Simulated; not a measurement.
# Hg8I4O4, r2SCAN: a self-consistent calculation at fixed positions

Program: an electronic-structure code (development build), plane waves with its own PAW datasets. The cell is strained, with displaced atoms. It was generated, and needn't be a real material.

## Input

Lengths are in Å, energies in eV and positions fractional. Keys for the starting density, mixing and convergence are left out.

```yaml
crystal:
  lattice:
    - [-0.081249, 6.659653, -0.120858]
    - [8.327898, -3.432263, 0.080461]
    - [1.25484, 0.097941, -6.489326]
  atoms:
    - { symbol: Hg, position: [0.760092, 0.870471, 0.770517] }
    - { symbol: Hg, position: [0.901082, 0.139779, 0.723828] }
    - { symbol: Hg, position: [0.241703, 0.150229, 0.208069] }
    - { symbol: Hg, position: [0.097788, 0.866027, 0.265211] }
    - { symbol: Hg, position: [0.329123, 0.487286, 0.779621] }
    - { symbol: Hg, position: [0.844275, 0.504124, 0.713001] }
    - { symbol: Hg, position: [0.649889, 0.509007, 0.214866] }
    - { symbol: Hg, position: [0.144031, 0.490436, 0.284534] }
    - { symbol: I, position: [0.437569, 0.22975, 0.669647] }
    - { symbol: I, position: [0.227707, 0.765045, 0.833632] }
    - { symbol: I, position: [0.536993, 0.777224, 0.330086] }
    - { symbol: I, position: [0.764071, 0.222992, 0.170131] }
    - { symbol: O, position: [0.651131, 0.605826, 0.847507] }
    - { symbol: O, position: [0.04137, 0.401724, 0.642912] }
    - { symbol: O, position: [0.346586, 0.395055, 0.166963] }
    - { symbol: O, position: [0.943822, 0.600249, 0.338444] }
kpoints:
  mp_grid: { grid: [3, 3, 3], shift: [0.5, 0.0, 0.0] }
magnetization:
  spin_polarized: false
scf:
  occupations: { method: fermi_dirac }
  lower_state_search: "off"
hamiltonian:
  pseudopotentials: { kind: paw }
  xc: r2scan
basis:
  ecutwfc: 500
```

## Result

- Free energy: -143000.3665 eV per cell, -8937.5229 eV per atom (its zero depends on the PAW datasets)
- Energy extrapolated to zero smearing: -143000.3664 eV per cell
- Valence electrons: 252
- k-points at the start of the run: 14
- Spin: not polarised

Electrons near each atom are the smooth valence density's integral over a sphere (radii in Å: Hg 1.40, I 1.40, O 0.95). The spheres may overlap, only waves up to 11 Å⁻¹ are summed, and the values aren't ionic charges.

| Atom | Electrons |
|---|---|
| Hg 1 | 18.92 |
| Hg 2 | 18.95 |
| Hg 3 | 18.90 |
| Hg 4 | 18.78 |
| Hg 5 | 18.74 |
| Hg 6 | 18.82 |
| Hg 7 | 18.88 |
| Hg 8 | 18.83 |
| I 9 | 15.15 |
| I 10 | 15.15 |
| I 11 | 15.15 |
| I 12 | 15.15 |
| O 13 | 5.68 |
| O 14 | 5.76 |
| O 15 | 5.81 |
| O 16 | 5.73 |

Long-wave Fourier components of the smooth valence density, as the integral over the cell of the density times exp(-iG·r), in electrons:

| h k l | d, Å | Re | Im |
|---|---|---|---|
| 0 1 0 | 8.137 | -35.9 | -2.87 |
| 0 0 1 | 6.489 | 1.40 | -0.51 |
| 1 -1 0 | 6.228 | 13.0 | 3.07 |
| 1 0 0 | 6.094 | 12.2 | -2.07 |
| 0 1 1 | 5.614 | 2.70 | 0.30 |
| 1 0 1 | 4.690 | -29.3 | -0.17 |
| 0 1 -1 | 4.664 | 1.71 | -0.33 |
| 1 -1 -1 | 4.583 | 32.1 | -2.22 |
| 1 -1 1 | 4.409 | -18.2 | -2.54 |
| 1 -2 0 | 4.270 | 11.1 | 5.61 |
| 1 0 -1 | 4.230 | 16.4 | -3.56 |
| 1 1 0 | 4.143 | 6.74 | 1.76 |
| 0 2 0 | 4.069 | 8.25 | 1.75 |
| 1 -2 -1 | 3.792 | 5.28 | -3.13 |

This state isn't known to be the ground state.
